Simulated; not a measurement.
# NaBr6YCs2, a composed functional: a self-consistent calculation at fixed positions

Program: an electronic-structure code (development build), plane waves with its own PAW datasets. The cell matches entry 4344488 of the Crystallography Open Database, at 1.006 times its volume per atom.

## Input

Lengths are in Å, energies in eV and positions fractional. Keys for the starting density, mixing and convergence are left out.

```yaml
crystal:
  lattice:
    - [0.0, 5.662652, 5.662652]
    - [5.662652, 0.0, 5.662652]
    - [5.662652, 5.662652, 0.0]
  atoms:
    - { symbol: Na, position: [0.5, 0.5, 0.5] }
    - { symbol: Br, position: [0.7554, 0.2446, 0.2446] }
    - { symbol: Br, position: [0.2446, 0.7554, 0.2446] }
    - { symbol: Br, position: [0.2446, 0.7554, 0.7554] }
    - { symbol: Br, position: [0.7554, 0.2446, 0.7554] }
    - { symbol: Br, position: [0.2446, 0.2446, 0.7554] }
    - { symbol: Br, position: [0.7554, 0.7554, 0.2446] }
    - { symbol: "Y", position: [0.0, 0.0, 0.0] }
    - { symbol: Cs, position: [0.25, 0.25, 0.25] }
    - { symbol: Cs, position: [0.75, 0.75, 0.75] }
kpoints:
  mp_grid: { grid: [3, 3, 3], shift: [0.0, 0.0, 0.0] }
magnetization:
  spin_polarized: false
scf:
  occupations: { method: gaussian, width: 0.1977 }
  lower_state_search: "off"
hamiltonian:
  pseudopotentials: { kind: paw }
  xc: { exchange: r2scan, correlation: pbe }
basis:
  ecutwfc: 500
```

## Result

- Free energy: -33495.0706 eV per cell, -3349.5071 eV per atom (its zero depends on the PAW datasets)
- Energy extrapolated to zero smearing: -33495.0706 eV per cell
- Valence electrons: 80
- k-points at the start of the run: 4
- Spin: not polarised

Electrons near each atom are the smooth valence density's integral over a sphere (radii in Å: Na 1.40, Br 1.40, Y 1.40, Cs 1.40). The spheres may overlap, only waves up to 11 Å⁻¹ are summed, and the values aren't ionic charges.

| Atom | Electrons |
|---|---|
| Na 1 | 8.24 |
| Br 2 | 6.17 |
| Br 3 | 6.17 |
| Br 4 | 6.17 |
| Br 5 | 6.17 |
| Br 6 | 6.17 |
| Br 7 | 6.17 |
| Y 8 | 8.75 |
| Cs 9 | 6.68 |
| Cs 10 | 6.68 |

Long-wave Fourier components of the smooth valence density, as its integral over the cell times exp(-iG·r), in electrons:

| h k l | d, Å | Re | Im |
|---|---|---|---|
| 0 0 1 | 6.539 | 1.94 | 0.00 |
| 0 1 0 | 6.539 | 1.94 | 0.00 |
| 1 0 0 | 6.539 | 1.94 | 0.00 |
| 1 1 1 | 6.539 | 1.94 | 0.00 |
| 0 1 1 | 5.663 | 14.9 | 0.00 |
| 1 0 1 | 5.663 | 14.9 | 0.00 |
| 1 1 0 | 5.663 | 14.9 | 0.00 |
| 0 1 -1 | 4.004 | 14.6 | 0.00 |
| 1 0 -1 | 4.004 | 14.6 | 0.00 |
| 1 1 2 | 4.004 | 14.6 | 0.00 |
| 1 2 1 | 4.004 | 14.6 | 0.00 |
| 1 -1 0 | 4.004 | 14.6 | 0.00 |
| 2 1 1 | 4.004 | 14.6 | 0.00 |
| 0 1 2 | 3.415 | -1.32 | 0.00 |

This state isn't known to be the ground state.
